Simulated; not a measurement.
# Be16O15N, r2SCAN: a self-consistent calculation at fixed positions

Program: an electronic-structure code (development build), plane waves with its own PAW datasets. The cell is a slab in vacuum. It was generated, and needn't be a real material.

## Input

Lengths are in Å, energies in eV and positions fractional. Keys for the starting density, mixing and convergence are left out.

```yaml
crystal:
  lattice:
    - [10.73075933, 0.0, 0.0]
    - [-5.36537967, 9.29311018, 0.0]
    - [0.0, 0.0, 12.0]
  atoms:
    - { symbol: Be, position: [0.0, 0.0, 0.5] }
    - { symbol: Be, position: [0.0, 0.25, 0.5] }
    - { symbol: Be, position: [0.0, 0.5, 0.5] }
    - { symbol: Be, position: [0.0, 0.75, 0.5] }
    - { symbol: Be, position: [0.25, 0.0, 0.5] }
    - { symbol: Be, position: [0.25, 0.25, 0.5] }
    - { symbol: Be, position: [0.25, 0.5, 0.5] }
    - { symbol: Be, position: [0.25, 0.75, 0.5] }
    - { symbol: Be, position: [0.5, 0.0, 0.5] }
    - { symbol: Be, position: [0.5, 0.25, 0.5] }
    - { symbol: Be, position: [0.5, 0.5, 0.5] }
    - { symbol: Be, position: [0.5, 0.75, 0.5] }
    - { symbol: Be, position: [0.75, 0.0, 0.5] }
    - { symbol: Be, position: [0.75, 0.25, 0.5] }
    - { symbol: Be, position: [0.75, 0.5, 0.5] }
    - { symbol: Be, position: [0.75, 0.75, 0.5] }
    - { symbol: O, position: [0.083333333, 0.166666667, 0.5] }
    - { symbol: O, position: [0.083333333, 0.416666667, 0.5] }
    - { symbol: O, position: [0.083333333, 0.666666667, 0.5] }
    - { symbol: O, position: [0.083333333, 0.916666667, 0.5] }
    - { symbol: O, position: [0.333333333, 0.166666667, 0.5] }
    - { symbol: O, position: [0.333333333, 0.416666667, 0.5] }
    - { symbol: O, position: [0.333333333, 0.666666667, 0.5] }
    - { symbol: O, position: [0.333333333, 0.916666667, 0.5] }
    - { symbol: O, position: [0.583333333, 0.166666667, 0.5] }
    - { symbol: O, position: [0.583333333, 0.416666667, 0.5] }
    - { symbol: O, position: [0.583333333, 0.666666667, 0.5] }
    - { symbol: O, position: [0.583333333, 0.916666667, 0.5] }
    - { symbol: O, position: [0.833333333, 0.166666667, 0.5] }
    - { symbol: O, position: [0.833333333, 0.416666667, 0.5] }
    - { symbol: O, position: [0.833333333, 0.666666667, 0.5] }
    - { symbol: "N", position: [0.833333333, 0.916666667, 0.5], spin: 1.0 }
kpoints:
  mp_grid: { grid: [2, 2, 1], shift: [0.0, 0.0, 0.0] }
magnetization:
  spin_polarized: true
scf:
  occupations: { method: fermi_dirac }
hamiltonian:
  pseudopotentials: { kind: paw }
  xc: r2scan
basis:
  ecutwfc: 500
```

## Result

- Free energy: -10451.3543 eV per cell, -326.6048 eV per atom (its zero depends on the PAW datasets)
- Energy extrapolated to zero smearing: -10451.3543 eV per cell
- Valence electrons: 127
- k-points at the start of the run: 2
- Spin: collinear
- Total spin moment of the cell: about 1.0 μB

Electrons near each atom are the smooth valence density's integral over a sphere (radii in Å: Be 1.31, O 0.95, N 1.02). The spheres may overlap, only waves up to 11 Å⁻¹ are summed, and the values aren't ionic charges. The spin moments are the program's own, from other spheres that don't overlap.

| Atom | Electrons | Spin moment, μB |
|---|---|---|
| Be 1 | 4.59 | 0.00 |
| Be 2 | 4.62 | 0.00 |
| Be 3 | 4.62 | 0.00 |
| Be 4 | 4.62 | 0.00 |
| Be 5 | 4.63 | 0.00 |
| Be 6 | 4.63 | 0.00 |
| Be 7 | 4.62 | 0.00 |
| Be 8 | 4.62 | 0.00 |
| Be 9 | 4.63 | 0.00 |
| Be 10 | 4.62 | 0.00 |
| Be 11 | 4.63 | 0.00 |
| Be 12 | 4.62 | 0.00 |
| Be 13 | 4.59 | 0.00 |
| Be 14 | 4.63 | 0.00 |
| Be 15 | 4.63 | 0.00 |
| Be 16 | 4.59 | 0.00 |
| O 17 | 5.95 | 0.01 |
| O 18 | 5.95 | 0.00 |
| O 19 | 5.95 | 0.00 |
| O 20 | 5.95 | 0.01 |
| O 21 | 5.95 | 0.00 |
| O 22 | 5.95 | 0.00 |
| O 23 | 5.95 | 0.00 |
| O 24 | 5.95 | 0.00 |
| O 25 | 5.95 | 0.00 |
| O 26 | 5.95 | 0.00 |
| O 27 | 5.95 | 0.01 |
| O 28 | 5.95 | 0.01 |
| O 29 | 5.95 | 0.01 |
| O 30 | 5.95 | 0.00 |
| O 31 | 5.95 | 0.01 |
| N 32 | 5.08 | 0.43 |

Long-wave Fourier components of the smooth valence density, as its integral over the cell times exp(-iG·r), in electrons:

| h k l | d, Å | Re | Im |
|---|---|---|---|
| 0 0 1 | 12.000 | -123 | 0.00 |
| 1 0 0 | 9.293 | -0.52 | -0.89 |
| 1 -1 0 | 9.293 | -0.89 | -0.52 |
| 0 1 0 | 9.293 | -0.89 | -0.52 |
| 0 1 1 | 7.348 | 0.88 | 0.51 |
| 0 1 -1 | 7.348 | 0.88 | 0.51 |
| 1 0 1 | 7.348 | 0.51 | 0.88 |
| 1 0 -1 | 7.348 | 0.51 | 0.88 |
| 1 -1 1 | 7.348 | 0.88 | 0.51 |
| 1 -1 -1 | 7.348 | 0.88 | 0.51 |
| 0 0 2 | 6.000 | 112 | 0.00 |
| 1 1 0 | 5.365 | 0.00 | -1.08 |
| 1 -2 0 | 5.365 | -1.08 | 0.00 |
| 2 -1 0 | 5.365 | 0.00 | -1.08 |

This state isn't known to be the ground state.
